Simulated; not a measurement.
# Ca2Tl2Se4TiZr, a composed functional: a self-consistent calculation at fixed positions

Program: an electronic-structure code (development build), plane waves with its own PAW datasets. The cell is a stack of two films. It was generated, and needn't be a real material.

## Input

Lengths are in Å, energies in eV and positions fractional. Keys for the starting density, mixing and convergence are left out.

```yaml
crystal:
  lattice:
    - [7.574269, -0.101098, -0.140973]
    - [-0.051749, 3.565235, -0.117711]
    - [-0.196343, -0.320286, 10.271992]
  atoms:
    - { symbol: Ca, position: [0.726981, 0.605742, 0.051836] }
    - { symbol: Ca, position: [0.331751, 0.608707, 0.242231] }
    - { symbol: Tl, position: [0.030549, 0.114124, 0.152188] }
    - { symbol: Tl, position: [0.630058, 0.103607, 0.336785] }
    - { symbol: Se, position: [0.164523, 0.429371, 0.895262] }
    - { symbol: Se, position: [0.664618, 0.440524, 0.568121] }
    - { symbol: Ti, position: [0.92395, 0.428183, 0.737794] }
    - { symbol: Se, position: [0.180465, 0.937242, 0.643051] }
    - { symbol: Se, position: [0.672726, 0.924631, 0.819803] }
    - { symbol: Zr, position: [0.915754, 0.93818, 0.474257] }
kpoints:
  mp_grid: { grid: [3, 5, 2], shift: [0.5, 0.0, 0.0] }
magnetization:
  spin_polarized: true
scf:
  occupations: { method: fermi_dirac }
hamiltonian:
  pseudopotentials: { kind: paw }
  xc: { exchange: r2scan, correlation: pbe }
basis:
  ecutwfc: 500
```

## Result

- Free energy: -55170.7249 eV per cell, -5517.0725 eV per atom (its zero depends on the PAW datasets)
- Energy extrapolated to zero smearing: -55170.6438 eV per cell
- Valence electrons: 134
- k-points at the start of the run: 16
- Spin: collinear
- Total spin moment of the cell: about 0.2 μB

Electrons near each atom are the smooth valence density's integral over a sphere (radii in Å: Ca 1.40, Tl 1.40, Se 1.40, Ti 1.40, Zr 1.40). The spheres may overlap, only waves up to 11 Å⁻¹ are summed, and the values aren't ionic charges. The spin moments are the program's own, from other spheres that don't overlap.

| Atom | Electrons | Spin moment, μB |
|---|---|---|
| Ca 1 | 8.45 | 0.02 |
| Ca 2 | 8.46 | 0.01 |
| Tl 3 | 11.38 | 0.04 |
| Tl 4 | 11.54 | 0.00 |
| Se 5 | 14.96 | 0.01 |
| Se 6 | 15.16 | 0.00 |
| Ti 7 | 10.75 | -0.05 |
| Se 8 | 14.99 | 0.00 |
| Se 9 | 15.07 | 0.01 |
| Zr 10 | 9.98 | 0.02 |

Long-wave Fourier components of the smooth valence density, as its integral over the cell times exp(-iG·r), in electrons:

| h k l | d, Å | Re | Im |
|---|---|---|---|
| 0 0 1 | 10.250 | -6.73 | 18.8 |
| 1 0 0 | 7.568 | 16.0 | 17.3 |
| 1 0 -1 | 6.205 | 7.96 | -20.6 |
| 1 0 1 | 5.978 | 3.48 | -0.83 |
| 0 0 2 | 5.125 | -10.3 | -4.36 |
| 1 0 -2 | 4.323 | 7.35 | 19.9 |
| 1 0 2 | 4.168 | -4.39 | -2.20 |
| 2 0 0 | 3.784 | -20.8 | -36.2 |
| 2 0 -1 | 3.596 | -19.4 | 11.7 |
| 0 1 0 | 3.559 | 1.90 | -2.90 |
| 2 0 1 | 3.505 | 14.2 | -16.9 |
| 0 1 -1 | 3.432 | -7.85 | 5.56 |
| 0 0 3 | 3.417 | -10.3 | 12.4 |
| 0 1 1 | 3.296 | -13.5 | -4.44 |

This state isn't known to be the ground state.
